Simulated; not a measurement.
# Mg4Cd8, PBEsol: a self-consistent calculation at fixed positions

Program: an electronic-structure code (development build), plane waves with its own PAW datasets. The cell is a known structure type with other elements put in, at an estimated volume. It was generated, and needn't be a real material.

## Input

Lengths are in Å, energies in eV and positions fractional. Keys for the starting density, mixing and convergence are left out.

```yaml
crystal:
  lattice:
    - [2.920802, 5.058976, 0.0]
    - [-2.920802, 5.058976, 0.0]
    - [0.0, 0.0, 9.618795]
  atoms:
    - { symbol: Mg, position: [0.33333, 0.33334, 0.06681] }
    - { symbol: Mg, position: [0.66667, 0.66666, 0.56681] }
    - { symbol: Mg, position: [0.33333, 0.33334, 0.43319] }
    - { symbol: Mg, position: [0.66667, 0.66666, 0.93319] }
    - { symbol: Cd, position: [0.0, 0.0, 0.0] }
    - { symbol: Cd, position: [0.0, 0.0, 0.5] }
    - { symbol: Cd, position: [0.33977, 0.83011, 0.25] }
    - { symbol: Cd, position: [0.16988, 0.16989, 0.75] }
    - { symbol: Cd, position: [0.83012, 0.33976, 0.25] }
    - { symbol: Cd, position: [0.66023, 0.16989, 0.75] }
    - { symbol: Cd, position: [0.83012, 0.83011, 0.25] }
    - { symbol: Cd, position: [0.16988, 0.66024, 0.75] }
kpoints:
  mp_grid: { grid: [4, 4, 2], shift: [0.0, 0.0, 0.5] }
magnetization:
  spin_polarized: false
scf:
  occupations: { method: fermi_dirac }
  lower_state_search: "off"
hamiltonian:
  pseudopotentials: { kind: paw }
  xc: pbesol
basis:
  ecutwfc: 420
```

## Result

- Free energy: -73120.7925 eV per cell, -6093.3994 eV per atom (its zero depends on the PAW datasets)
- Energy extrapolated to zero smearing: -73120.6950 eV per cell
- Valence electrons: 200
- k-points at the start of the run: 4
- Spin: not polarised

Electrons near each atom are the smooth valence density's integral over a sphere (radii in Å: Mg 1.40, Cd 1.40). The spheres may overlap, only waves up to 11 Å⁻¹ are summed, and the values aren't ionic charges.

| Atom | Electrons |
|---|---|
| Mg 1 | 8.66 |
| Mg 2 | 8.66 |
| Mg 3 | 8.66 |
| Mg 4 | 8.66 |
| Cd 5 | 18.75 |
| Cd 6 | 18.75 |
| Cd 7 | 18.77 |
| Cd 8 | 18.77 |
| Cd 9 | 18.77 |
| Cd 10 | 18.77 |
| Cd 11 | 18.77 |
| Cd 12 | 18.77 |

Long-wave Fourier components of the smooth valence density, as its integral over the cell times exp(-iG·r), in electrons:

| h k l | d, Å | Re | Im |
|---|---|---|---|
| 1 1 0 | 5.059 | 32.0 | 0.00 |
| 0 1 0 | 5.059 | 32.0 | 0.00 |
| 1 0 0 | 5.059 | 32.0 | 0.00 |
| 0 0 2 | 4.809 | -45.1 | 0.00 |
| 0 1 1 | 4.478 | 18.3 | 0.00 |
| 0 1 -1 | 4.478 | -18.3 | 0.00 |
| 1 0 1 | 4.478 | 18.3 | 0.00 |
| 1 0 -1 | 4.478 | -18.3 | 0.00 |
| 1 1 1 | 4.478 | -18.3 | 0.00 |
| 1 1 -1 | 4.478 | 18.3 | 0.00 |
| 1 1 2 | 3.486 | 6.86 | 0.00 |
| 1 1 -2 | 3.486 | 6.86 | 0.00 |
| 0 1 2 | 3.486 | 6.86 | 0.00 |
| 0 1 -2 | 3.486 | 6.86 | 0.00 |

This state isn't known to be the ground state.
